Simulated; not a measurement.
# RbF6TlCr2, HSE06: a self-consistent calculation at fixed positions

Program: an electronic-structure code (development build), plane waves with its own PAW datasets. The cell is a known structure type with other elements put in, at an estimated volume. It was generated, and needn't be a real material.

## Input

Lengths are in Å, energies in eV and positions fractional. Keys for the starting density, mixing and convergence are left out.

```yaml
crystal:
  lattice:
    - [0.0, 4.354716, 4.354716]
    - [4.354716, 0.0, 4.354716]
    - [4.354716, 4.354716, 0.0]
  atoms:
    - { symbol: Rb, position: [0.5, 0.5, 0.5] }
    - { symbol: F, position: [0.77, 0.23, 0.23] }
    - { symbol: F, position: [0.23, 0.77, 0.23] }
    - { symbol: F, position: [0.23, 0.77, 0.77] }
    - { symbol: F, position: [0.77, 0.23, 0.77] }
    - { symbol: F, position: [0.23, 0.23, 0.77] }
    - { symbol: F, position: [0.77, 0.77, 0.23] }
    - { symbol: Tl, position: [0.0, 0.0, 0.0] }
    - { symbol: Cr, position: [0.25, 0.25, 0.25] }
    - { symbol: Cr, position: [0.75, 0.75, 0.75] }
kpoints:
  mp_grid: { grid: [2, 2, 2], shift: [0, 0, 0] }
magnetization:
  spin_polarized: false
scf:
  occupations: { method: fermi_dirac, width: 0.1284 }
hamiltonian:
  pseudopotentials: { kind: paw }
  xc: hse06
basis:
  ecutwfc: 420
```

## Result

The hybrid ran on the mesh above. Its free energy and density were then corrected to a 4×4×4 mesh, by adding the change that a PBE run showed between the two meshes.

- Free energy: -26305.0645 eV per cell, -2630.5065 eV per atom (its zero depends on the PAW datasets)
- Valence electrons: 92
- k-points at the start of the run: 3
- Spin: not polarised

Electrons near each atom are the smooth valence density's integral over a sphere (radii in Å: Rb 1.40, F 0.96, Tl 1.40, Cr 1.40). The spheres may overlap, only waves up to 11 Å⁻¹ are summed, and the values aren't ionic charges.

| Atom | Electrons |
|---|---|
| Rb 1 | 7.77 |
| F 2 | 6.78 |
| F 3 | 6.78 |
| F 4 | 6.78 |
| F 5 | 6.78 |
| F 6 | 6.78 |
| F 7 | 6.78 |
| Tl 8 | 12.05 |
| Cr 9 | 12.41 |
| Cr 10 | 12.41 |

Long-wave Fourier components of the smooth valence density, as its integral over the cell times exp(-iG·r), in electrons:

| h k l | d, Å | Re | Im |
|---|---|---|---|
| 0 0 1 | 5.028 | 8.15 | 0.00 |
| 0 1 0 | 5.028 | 8.15 | 0.00 |
| 1 0 0 | 5.028 | 8.15 | 0.00 |
| 1 1 1 | 5.028 | 8.15 | 0.00 |
| 0 1 1 | 4.355 | 6.20 | 0.00 |
| 1 0 1 | 4.355 | 6.20 | 0.00 |
| 1 1 0 | 4.355 | 6.20 | 0.00 |
| 0 1 -1 | 3.079 | 19.9 | 0.00 |
| 1 0 -1 | 3.079 | 19.9 | 0.00 |
| 1 1 2 | 3.079 | 19.9 | 0.00 |
| 1 2 1 | 3.079 | 19.9 | 0.00 |
| 1 -1 0 | 3.079 | 19.9 | 0.00 |
| 2 1 1 | 3.079 | 19.9 | 0.00 |
| 0 1 2 | 2.626 | 1.31 | 0.00 |

This state isn't known to be the ground state.
